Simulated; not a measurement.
# As3Er, r2SCAN: a self-consistent calculation at fixed positions

Program: an electronic-structure code (development build), plane waves with its own PAW datasets. The cell is a known structure type with other elements put in, at an estimated volume. It was generated, and needn't be a real material.

## Input

Lengths are in Å, energies in eV and positions fractional. Keys for the starting density, mixing and convergence are left out.

```yaml
crystal:
  lattice:
    - [4.292715, 0.0, 0.0]
    - [0.0, 4.292715, 0.0]
    - [0.0, 0.0, 4.292715]
  atoms:
    - { symbol: As, position: [0.0, 0.5, 0.5] }
    - { symbol: As, position: [0.5, 0.0, 0.5] }
    - { symbol: As, position: [0.5, 0.5, 0.0] }
    - { symbol: Er, position: [0.0, 0.0, 0.0] }
kpoints:
  mp_grid: { grid: [4, 4, 4], shift: [0.5, 0.5, 0.5] }
magnetization:
  spin_polarized: false
scf:
  occupations: { method: cold, width: 0.0363 }
hamiltonian:
  pseudopotentials: { kind: paw }
  xc: r2scan
basis:
  ecutwfc: 500
```

## Result

- Free energy: -26692.4248 eV per cell, -6673.1062 eV per atom (its zero depends on the PAW datasets)
- Energy extrapolated to zero smearing: -26692.4229 eV per cell
- Valence electrons: 67
- k-points at the start of the run: 32 (the crystal's symmetry wasn't imposed)
- Spin: not polarised

Electrons near each atom are the smooth valence density's integral over a sphere (radii in Å: As 1.40, Er 1.40). The spheres may overlap, only waves up to 11 Å⁻¹ are summed, and the values aren't ionic charges.

| Atom | Electrons |
|---|---|
| As 1 | 13.97 |
| As 2 | 13.97 |
| As 3 | 13.97 |
| Er 4 | 20.05 |

Long-wave Fourier components of the smooth valence density, as its integral over the cell times exp(-iG·r), in electrons:

| h k l | d, Å | Re | Im |
|---|---|---|---|
| 0 0 1 | 4.293 | 5.40 | 0.00 |
| 0 1 0 | 4.293 | 5.40 | 0.00 |
| 1 0 0 | 4.293 | 5.40 | 0.00 |
| 0 1 1 | 3.035 | 4.47 | 0.00 |
| 0 1 -1 | 3.035 | 4.47 | 0.00 |
| 1 0 1 | 3.035 | 4.46 | 0.00 |
| 1 0 -1 | 3.035 | 4.47 | 0.00 |
| 1 1 0 | 3.035 | 4.46 | 0.00 |
| 1 -1 0 | 3.035 | 4.47 | 0.00 |
| 1 1 1 | 2.478 | 38.7 | 0.00 |
| 1 1 -1 | 2.478 | 38.7 | 0.00 |
| 1 -1 1 | 2.478 | 38.7 | 0.00 |
| 1 -1 -1 | 2.478 | 38.7 | 0.00 |
| 0 0 2 | 2.146 | 34.0 | 0.00 |

This state isn't known to be the ground state.
